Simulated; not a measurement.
# Se8I8As8S, r2SCAN: a self-consistent calculation at fixed positions

Program: an electronic-structure code (development build), plane waves with its own PAW datasets. The cell is a crystal's, with a point defect. It was generated, and needn't be a real material.

## Input

Lengths are in Å, energies in eV and positions fractional. Keys for the starting density, mixing and convergence are left out.

```yaml
crystal:
  lattice:
    - [9.037656, 4.525808, -0.075964]
    - [0.1931, 8.644164, -0.096983]
    - [-0.697674, -0.128102, 9.929348]
  atoms:
    - { symbol: Se, position: [0.088325, 0.486196, 0.142331] }
    - { symbol: Se, position: [0.102114, 0.973377, 0.19426] }
    - { symbol: Se, position: [0.428437, 0.054323, 0.32637] }
    - { symbol: Se, position: [0.388537, 0.567466, 0.311791] }
    - { symbol: Se, position: [0.896731, 0.025525, 0.816512] }
    - { symbol: Se, position: [0.933578, 0.521242, 0.837474] }
    - { symbol: Se, position: [0.616693, 0.424638, 0.66518] }
    - { symbol: Se, position: [0.633151, 0.935877, 0.675921] }
    - { symbol: I, position: [0.271519, 0.090143, 0.943489] }
    - { symbol: I, position: [0.269642, 0.610317, 0.944185] }
    - { symbol: I, position: [0.230746, 0.400355, 0.617541] }
    - { symbol: I, position: [0.255489, 0.87647, 0.575861] }
    - { symbol: I, position: [0.712734, 0.385593, 0.078712] }
    - { symbol: I, position: [0.706262, 0.887771, 0.09564] }
    - { symbol: I, position: [0.769733, 0.108367, 0.441087] }
    - { symbol: I, position: [0.783595, 0.627452, 0.431871] }
    - { symbol: As, position: [0.353991, 0.413896, 0.149883] }
    - { symbol: As, position: [0.375149, 0.886106, 0.135964] }
    - { symbol: As, position: [0.138288, 0.262772, 0.349347] }
    - { symbol: As, position: [0.134796, 0.758904, 0.376116] }
    - { symbol: As, position: [0.655523, 0.09965, 0.832994] }
    - { symbol: As, position: [0.615282, 0.646678, 0.841764] }
    - { symbol: As, position: [0.844147, 0.273953, 0.651452] }
    - { symbol: As, position: [0.853277, 0.728184, 0.644358] }
    - { symbol: S, position: [0.947949, 0.741054, 0.292204] }
kpoints:
  mp_grid: { grid: [2, 3, 2], shift: [0.0, 0.5, 0.0] }
magnetization:
  spin_polarized: false
scf:
  occupations: { method: fermi_dirac }
  lower_state_search: "off"
hamiltonian:
  pseudopotentials: { kind: paw }
  xc: r2scan
basis:
  ecutwfc: 500
```

## Result

- Free energy: -143866.4580 eV per cell, -5754.6583 eV per atom (its zero depends on the PAW datasets)
- Energy extrapolated to zero smearing: -143866.3488 eV per cell
- Valence electrons: 390
- k-points at the start of the run: 8
- Spin: not polarised

Electrons near each atom are the smooth valence density's integral over a sphere (radii in Å: Se 1.40, I 1.40, As 1.40, S 1.32). The spheres may overlap, only waves up to 11 Å⁻¹ are summed, and the values aren't ionic charges.

| Atom | Electrons |
|---|---|
| Se 1 | 14.89 |
| Se 2 | 14.87 |
| Se 3 | 14.86 |
| Se 4 | 15.19 |
| Se 5 | 15.12 |
| Se 6 | 14.81 |
| Se 7 | 15.30 |
| Se 8 | 15.46 |
| I 9 | 15.12 |
| I 10 | 15.12 |
| I 11 | 15.02 |
| I 12 | 15.07 |
| I 13 | 15.00 |
| I 14 | 15.02 |
| I 15 | 15.05 |
| I 16 | 15.16 |
| As 17 | 14.18 |
| As 18 | 13.88 |
| As 19 | 13.54 |
| As 20 | 14.26 |
| As 21 | 14.26 |
| As 22 | 13.53 |
| As 23 | 14.22 |
| As 24 | 14.31 |
| S 25 | 5.47 |

Long-wave Fourier components of the smooth valence density, as the integral over the cell of the density times exp(-iG·r), in electrons:

| h k l | d, Å | Re | Im |
|---|---|---|---|
| 0 0 1 | 9.925 | -1.07 | -1.99 |
| 1 0 0 | 8.911 | 1.85 | 5.38 |
| 1 1 0 | 7.907 | -5.85 | 11.4 |
| 0 1 0 | 7.643 | -1.32 | 15.6 |
| 1 0 -1 | 6.883 | 56.1 | -13.3 |
| 1 0 1 | 6.404 | -84.2 | -12.0 |
| 1 1 -1 | 6.349 | -4.65 | -4.44 |
| 0 1 1 | 6.088 | 3.93 | -4.45 |
| 1 1 1 | 6.032 | -1.45 | -4.77 |
| 0 1 -1 | 6.023 | -12.9 | 0.43 |
| 2 1 0 | 4.997 | -13.3 | 0.75 |
| 0 0 2 | 4.963 | -30.7 | -13.4 |
| 1 -1 0 | 4.798 | -13.8 | 8.57 |
| 2 1 -1 | 4.601 | 8.23 | 14.2 |

This state isn't known to be the ground state.
